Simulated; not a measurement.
# BeTe, PBE0 with spin-orbit coupling: a self-consistent calculation at fixed positions

Program: an electronic-structure code (development build), plane waves with its own PAW datasets. The cell is strained, with displaced atoms. It was generated, and needn't be a real material.

## Input

Lengths are in Å, energies in eV and positions fractional. Keys for the starting density, mixing and convergence are left out.

```yaml
crystal:
  lattice:
    - [0.011168, 2.780489, 2.796511]
    - [2.792265, 0.014763, 2.792915]
    - [2.792099, 2.776728, 0.014929]
  atoms:
    - { symbol: Be, position: [0.055662, 0.12676, 0.908015] }
    - { symbol: Te, position: [0.281164, 0.224135, 0.229663] }
kpoints:
  mp_grid: { grid: [3, 3, 3], shift: [0, 0, 0] }
magnetization:
  noncollinear: true
  spin_orbit: true
scf:
  occupations: { method: methfessel_paxton, width: 0.0378 }
hamiltonian:
  pseudopotentials: { kind: paw_fr }
  xc: pbe0
basis:
  ecutwfc: 420
```

## Result

The hybrid ran on the mesh above. Its free energy and density were then corrected to a 6×6×6 mesh, by adding the change that a PBE run showed between the two meshes.

- Free energy: -7074.4397 eV per cell, -3537.2198 eV per atom (its zero depends on the PAW datasets)
- Valence electrons: 18
- k-points at the start of the run: 14
- Spin: spinor wavefunctions, with every site's spin moment under 0.01 μB

Electrons near each atom are the smooth valence density's integral over a sphere (radii in Å: Be 1.31, Te 1.40). The spheres may overlap, only waves up to 11 Å⁻¹ are summed, and the values aren't ionic charges.

| Atom | Electrons |
|---|---|
| Be 1 | 2.13 |
| Te 2 | 14.40 |

Long-wave Fourier components of the smooth valence density, as its integral over the cell times exp(-iG·r), in electrons:

| h k l | d, Å | Re | Im |
|---|---|---|---|
| 1 1 1 | 3.228 | -0.40 | 9.67 |
| 1 0 0 | 3.211 | -1.34 | -10.0 |
| 0 1 0 | 3.205 | 2.05 | -10.3 |
| 0 0 1 | 3.205 | 1.82 | -9.57 |
| 1 1 0 | 2.787 | -8.64 | -0.11 |
| 0 1 1 | 2.787 | -8.02 | -2.62 |
| 1 0 1 | 2.771 | -8.33 | 0.69 |
| 1 2 1 | 1.975 | 5.65 | 1.40 |
| 2 1 1 | 1.972 | 5.76 | -0.60 |
| 1 1 2 | 1.969 | 5.55 | 1.26 |
| 1 0 -1 | 1.967 | 5.51 | -1.87 |
| 1 -1 0 | 1.961 | 5.55 | -1.99 |
| 0 1 -1 | 1.959 | 5.79 | 0.11 |
| 2 2 1 | 1.685 | 0.25 | -4.57 |

This state isn't known to be the ground state.
